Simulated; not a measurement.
# I6Bi2Ag2, r2SCAN: a self-consistent calculation at fixed positions

Program: an electronic-structure code (development build), plane waves with its own PAW datasets. The cell is a known structure type with other elements put in, at an estimated volume. It was generated, and needn't be a real material.

## Input

Lengths are in Å, energies in eV and positions fractional. Keys for the starting density, mixing and convergence are left out.

```yaml
crystal:
  lattice:
    - [7.66754, 0.0, 0.0]
    - [-3.83377, 6.640286, 0.0]
    - [0.0, -4.426853, 7.302812]
  atoms:
    - { symbol: I, position: [0.5375, 0.479, 0.7815] }
    - { symbol: I, position: [0.3025, 0.84, 0.7815] }
    - { symbol: I, position: [0.9415, 0.244, 0.7815] }
    - { symbol: I, position: [0.4625, 0.521, 0.2185] }
    - { symbol: I, position: [0.6975, 0.16, 0.2185] }
    - { symbol: I, position: [0.0585, 0.756, 0.2185] }
    - { symbol: Bi, position: [0.3404, 0.6808, 0.0212] }
    - { symbol: Bi, position: [0.6596, 0.3192, 0.9788] }
    - { symbol: Ag, position: [0.1312, 0.2624, 0.3936] }
    - { symbol: Ag, position: [0.8688, 0.7376, 0.6064] }
kpoints:
  mp_grid: { grid: [3, 3, 3], shift: [0.0, 0.0, 0.0] }
magnetization:
  spin_polarized: false
scf:
  occupations: { method: methfessel_paxton, width: 0.0586 }
  lower_state_search: "off"
hamiltonian:
  pseudopotentials: { kind: paw }
  xc: r2scan
basis:
  ecutwfc: 500
```

## Result

- Free energy: -85195.7889 eV per cell, -8519.5789 eV per atom (its zero depends on the PAW datasets)
- Energy extrapolated to zero smearing: -85195.7868 eV per cell
- Valence electrons: 170
- k-points at the start of the run: 6
- Spin: not polarised

Electrons near each atom are the smooth valence density's integral over a sphere (radii in Å: I 1.40, Bi 1.40, Ag 1.40). The spheres may overlap, only waves up to 11 Å⁻¹ are summed, and the values aren't ionic charges.

| Atom | Electrons |
|---|---|
| I 1 | 15.16 |
| I 2 | 15.16 |
| I 3 | 15.16 |
| I 4 | 15.16 |
| I 5 | 15.16 |
| I 6 | 15.16 |
| Bi 7 | 12.89 |
| Bi 8 | 12.89 |
| Ag 9 | 17.82 |
| Ag 10 | 17.82 |

Long-wave Fourier components of the smooth valence density, as its integral over the cell times exp(-iG·r), in electrons:

| h k l | d, Å | Re | Im |
|---|---|---|---|
| 0 0 1 | 7.303 | 16.4 | 0.00 |
| 0 1 -1 | 6.355 | -0.97 | 0.00 |
| 1 0 0 | 6.355 | -0.97 | 0.00 |
| 1 -1 0 | 6.355 | -0.97 | 0.00 |
| 0 1 0 | 5.678 | -24.8 | 0.00 |
| 1 0 -1 | 5.678 | -24.8 | 0.00 |
| 1 -1 1 | 5.678 | -24.8 | 0.00 |
| 1 0 1 | 4.225 | -36.5 | 0.00 |
| 1 -1 -1 | 4.225 | -36.5 | 0.00 |
| 0 1 -2 | 4.225 | -36.5 | 0.00 |
| 1 1 -1 | 3.834 | 15.6 | 0.00 |
| 1 -2 1 | 3.834 | 15.6 | 0.00 |
| 2 -1 0 | 3.834 | 15.6 | 0.00 |
| 0 1 1 | 3.657 | -16.8 | 0.00 |

This state isn't known to be the ground state.
